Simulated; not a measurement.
# Bi4F12, PBE: a self-consistent calculation at fixed positions

Program: an electronic-structure code (development build), plane waves with its own PAW datasets. The cell is a slab in vacuum. It was generated, and needn't be a real material.

## Input

Lengths are in Å, energies in eV and positions fractional. Keys for the starting density, mixing and convergence are left out.

```yaml
crystal:
  lattice:
    - [4.774911, 0.0, 0.0]
    - [-0.580076, -9.689066, 0.0]
    - [0.0, 0.0, 21.38366144]
  atoms:
    - { symbol: Bi, position: [0.059599, 0.458804, 0.48468025] }
    - { symbol: Bi, position: [0.54373, 0.064285, 0.55494287] }
    - { symbol: Bi, position: [0.50689, 0.681798, 0.59201393] }
    - { symbol: Bi, position: [0.982872, 0.855815, 0.44504011] }
    - { symbol: F, position: [0.373933, 0.261985, 0.49188091] }
    - { symbol: F, position: [0.900883, 0.273726, 0.55197434] }
    - { symbol: F, position: [0.168659, 0.691128, 0.51645636] }
    - { symbol: F, position: [0.66602, 0.81903, 0.53061077] }
    - { symbol: F, position: [0.648828, 0.036999, 0.44260867] }
    - { symbol: F, position: [0.161642, 0.475051, 0.60250025] }
    - { symbol: F, position: [0.843901, 0.607516, 0.40909501] }
    - { symbol: F, position: [0.329652, 0.477732, 0.40382205] }
    - { symbol: F, position: [0.646157, 0.540782, 0.53099035] }
    - { symbol: F, position: [0.147225, 0.982486, 0.51493804] }
    - { symbol: F, position: [0.896951, 0.308434, 0.4137273] }
    - { symbol: F, position: [0.367488, 0.786159, 0.39749975] }
kpoints:
  mp_grid: { grid: [4, 2, 1], shift: [0.0, 0.5, 0.0] }
magnetization:
  spin_polarized: false
scf:
  occupations: { method: methfessel_paxton, width: 0.2571 }
  lower_state_search: "off"
hamiltonian:
  pseudopotentials: { kind: paw }
  xc: pbe
efield:
  axis: 3
  dipole_correction: true
basis:
  ecutwfc: 420
```

## Result

- Free energy: -59280.0789 eV per cell, -3705.0049 eV per atom (its zero depends on the PAW datasets)
- Energy extrapolated to zero smearing: -59280.0746 eV per cell
- Valence electrons: 144
- k-points at the start of the run: 4
- Spin: not polarised

Electrons near each atom are the smooth valence density's integral over a sphere (radii in Å: Bi 1.40, F 0.96). The spheres may overlap, only waves up to 11 Å⁻¹ are summed, and the values aren't ionic charges.

| Atom | Electrons |
|---|---|
| Bi 1 | 12.55 |
| Bi 2 | 12.42 |
| Bi 3 | 12.81 |
| Bi 4 | 12.52 |
| F 5 | 6.56 |
| F 6 | 6.60 |
| F 7 | 6.70 |
| F 8 | 6.77 |
| F 9 | 6.57 |
| F 10 | 6.60 |
| F 11 | 6.57 |
| F 12 | 6.55 |
| F 13 | 6.71 |
| F 14 | 6.76 |
| F 15 | 6.56 |
| F 16 | 6.60 |

Long-wave Fourier components of the smooth valence density, as its integral over the cell times exp(-iG·r), in electrons:

| h k l | d, Å | Re | Im |
|---|---|---|---|
| 0 0 1 | 21.384 | -131 | -1.55 |
| 0 0 2 | 10.692 | 96.9 | 2.18 |
| 0 1 0 | 9.689 | -12.6 | 16.4 |
| 0 1 1 | 8.825 | 10.1 | -13.9 |
| 0 1 -1 | 8.825 | 8.98 | -13.1 |
| 0 1 2 | 7.180 | -2.93 | 6.52 |
| 0 1 -2 | 7.180 | -0.78 | 5.90 |
| 0 0 3 | 7.128 | -53.1 | -1.05 |
| 0 1 3 | 5.742 | -5.18 | 2.62 |
| 0 1 -3 | 5.742 | -7.96 | 1.78 |
| 0 0 4 | 5.346 | 13.4 | -2.26 |
| 0 2 0 | 4.845 | 6.46 | 3.30 |
| 1 0 0 | 4.766 | 1.02 | -1.90 |
| 0 2 1 | 4.725 | 3.36 | -2.81 |

This state isn't known to be the ground state.
